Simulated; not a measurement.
# Tl8Be2, PBE: a self-consistent calculation at fixed positions

Program: an electronic-structure code (development build), plane waves with its own PAW datasets. The cell is a known structure type with other elements put in, at an estimated volume. It was generated, and needn't be a real material.

## Input

Lengths are in Å, energies in eV and positions fractional. Keys for the starting density, mixing and convergence are left out.

```yaml
crystal:
  lattice:
    - [0.0, 4.910299, 0.0]
    - [5.693047, -2.45515, 0.0]
    - [-1.516302, 2.45515, -8.563595]
  atoms:
    - { symbol: Tl, position: [0.40451, 0.25814, 0.44912] }
    - { symbol: Tl, position: [0.59549, 0.74186, 0.55088] }
    - { symbol: Tl, position: [0.15147, 0.26137, 0.95843] }
    - { symbol: Tl, position: [0.84853, 0.73863, 0.04157] }
    - { symbol: Tl, position: [0.12513, 0.92911, 0.67885] }
    - { symbol: Tl, position: [0.87487, 0.07089, 0.32115] }
    - { symbol: Tl, position: [0.55169, 0.21847, 0.11509] }
    - { symbol: Tl, position: [0.44831, 0.78153, 0.88491] }
    - { symbol: Be, position: [0.18161, 0.65051, 0.28729] }
    - { symbol: Be, position: [0.81839, 0.34949, 0.71271] }
kpoints:
  mp_grid: { grid: [4, 3, 2], shift: [0.5, 0.0, 0.5] }
magnetization:
  spin_polarized: false
scf:
  occupations: { method: fermi_dirac }
  lower_state_search: "off"
hamiltonian:
  pseudopotentials: { kind: paw }
  xc: pbe
basis:
  ecutwfc: 420
```

## Result

- Free energy: -91729.9858 eV per cell, -9172.9986 eV per atom (its zero depends on the PAW datasets)
- Energy extrapolated to zero smearing: -91729.9163 eV per cell
- Valence electrons: 108
- k-points at the start of the run: 12
- Spin: not polarised

Electrons near each atom are the smooth valence density's integral over a sphere (radii in Å: Tl 1.40, Be 1.31). The spheres may overlap, only waves up to 11 Å⁻¹ are summed, and the values aren't ionic charges.

| Atom | Electrons |
|---|---|
| Tl 1 | 11.44 |
| Tl 2 | 11.44 |
| Tl 3 | 11.41 |
| Tl 4 | 11.41 |
| Tl 5 | 11.42 |
| Tl 6 | 11.42 |
| Tl 7 | 11.43 |
| Tl 8 | 11.43 |
| Be 9 | 1.14 |
| Be 10 | 1.14 |

Long-wave Fourier components of the smooth valence density, as its integral over the cell times exp(-iG·r), in electrons:

| h k l | d, Å | Re | Im |
|---|---|---|---|
| 0 0 1 | 8.564 | 7.15 | 0.00 |
| 0 1 0 | 5.606 | 19.1 | 0.00 |
| 0 1 -1 | 5.117 | 15.3 | 0.00 |
| 1 -1 1 | 4.427 | -8.33 | 0.00 |
| 1 0 0 | 4.427 | -8.35 | 0.00 |
| 0 1 1 | 4.355 | -23.5 | 0.00 |
| 0 0 2 | 4.282 | 19.9 | 0.00 |
| 1 -1 0 | 4.277 | 20.5 | 0.00 |
| 1 0 1 | 4.277 | 20.5 | 0.00 |
| 0 1 -2 | 3.731 | -17.2 | 0.00 |
| 1 0 -1 | 3.660 | -8.05 | 0.00 |
| 1 -1 2 | 3.660 | -8.06 | 0.00 |
| 1 0 2 | 3.419 | -3.27 | 0.00 |
| 1 -1 -1 | 3.419 | -3.28 | 0.00 |

This state isn't known to be the ground state.
